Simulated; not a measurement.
# S8B4Ba2Se, PBE: a self-consistent calculation at fixed positions

Program: an electronic-structure code (development build), plane waves with its own PAW datasets. The cell is a crystal's, with a point defect. It was generated, and needn't be a real material.

## Input

Lengths are in Å, energies in eV and positions fractional. Keys for the starting density, mixing and convergence are left out.

```yaml
crystal:
  lattice:
    - [6.944794, 0.013814, -0.012622]
    - [3.456082, -8.197219, 0.008549]
    - [2.264855, 0.015144, -5.894324]
  atoms:
    - { symbol: S, position: [0.258842, 0.026921, 0.77837] }
    - { symbol: S, position: [0.283121, 0.978428, 0.26583] }
    - { symbol: B, position: [0.844979, 0.742052, 0.6361] }
    - { symbol: B, position: [0.596164, 0.266046, 0.132575] }
    - { symbol: B, position: [0.446786, 0.055124, 0.949782] }
    - { symbol: B, position: [0.486124, 0.954523, 0.465388] }
    - { symbol: S, position: [0.423701, 0.26081, 0.938532] }
    - { symbol: S, position: [0.707074, 0.737673, 0.441902] }
    - { symbol: Ba, position: [0.908693, 0.297349, 0.526701] }
    - { symbol: Ba, position: [0.242423, 0.691073, 0.034943] }
    - { symbol: S, position: [0.664397, 0.08792, 0.362821] }
    - { symbol: S, position: [0.782984, 0.920384, 0.826567] }
    - { symbol: S, position: [0.160483, 0.55731, 0.593762] }
    - { symbol: S, position: [0.721274, 0.40954, 0.086652] }
    - { symbol: Se, position: [0.078484, 0.865911, 0.551501] }
kpoints:
  mp_grid: { grid: [3, 3, 3], shift: [0.0, 0.5, 0.5] }
magnetization:
  spin_polarized: true
scf:
  occupations: { method: fermi_dirac }
hamiltonian:
  pseudopotentials: { kind: paw }
  xc: pbe
total_charge: 1
basis:
  ecutwfc: 420
```

## Result

- Free energy: -25221.9809 eV per cell, -1681.4654 eV per atom (its zero depends on the PAW datasets)
- Energy extrapolated to zero smearing: -25221.9214 eV per cell
- Valence electrons: 95
- k-points at the start of the run: 14
- Spin: collinear, with every site's spin moment under 0.01 μB

Electrons near each atom are the smooth valence density's integral over a sphere (radii in Å: S 1.32, B 1.15, Ba 1.40, Se 1.40). The spheres may overlap, only waves up to 11 Å⁻¹ are summed, and the values aren't ionic charges.

| Atom | Electrons |
|---|---|
| S 1 | 5.39 |
| S 2 | 5.49 |
| B 3 | 2.99 |
| B 4 | 2.93 |
| B 5 | 3.02 |
| B 6 | 2.92 |
| S 7 | 5.57 |
| S 8 | 5.56 |
| Ba 9 | 7.27 |
| Ba 10 | 7.28 |
| S 11 | 5.43 |
| S 12 | 5.67 |
| S 13 | 5.20 |
| S 14 | 5.48 |
| Se 15 | 15.44 |

Long-wave Fourier components of the smooth valence density, as its integral over the cell times exp(-iG·r), in electrons:

| h k l | d, Å | Re | Im |
|---|---|---|---|
| 0 1 0 | 8.204 | 18.7 | 9.35 |
| 1 0 0 | 6.030 | 7.03 | -5.25 |
| 1 1 0 | 6.021 | 9.92 | 7.09 |
| 0 0 1 | 5.890 | -14.0 | 5.22 |
| 1 0 1 | 5.174 | -15.8 | 6.52 |
| 1 1 1 | 5.157 | -7.58 | -0.16 |
| 0 1 -1 | 4.793 | -4.18 | -14.7 |
| 0 1 1 | 4.777 | -13.9 | -7.93 |
| 1 -1 0 | 4.184 | -9.56 | -17.7 |
| 1 2 0 | 4.174 | -8.40 | 5.65 |
| 0 2 0 | 4.102 | -2.35 | 12.5 |
| 1 -1 1 | 3.868 | -0.46 | 7.11 |
| 1 2 1 | 3.848 | -7.70 | -2.17 |
| 1 1 -1 | 3.646 | 2.54 | 2.72 |

This state isn't known to be the ground state.
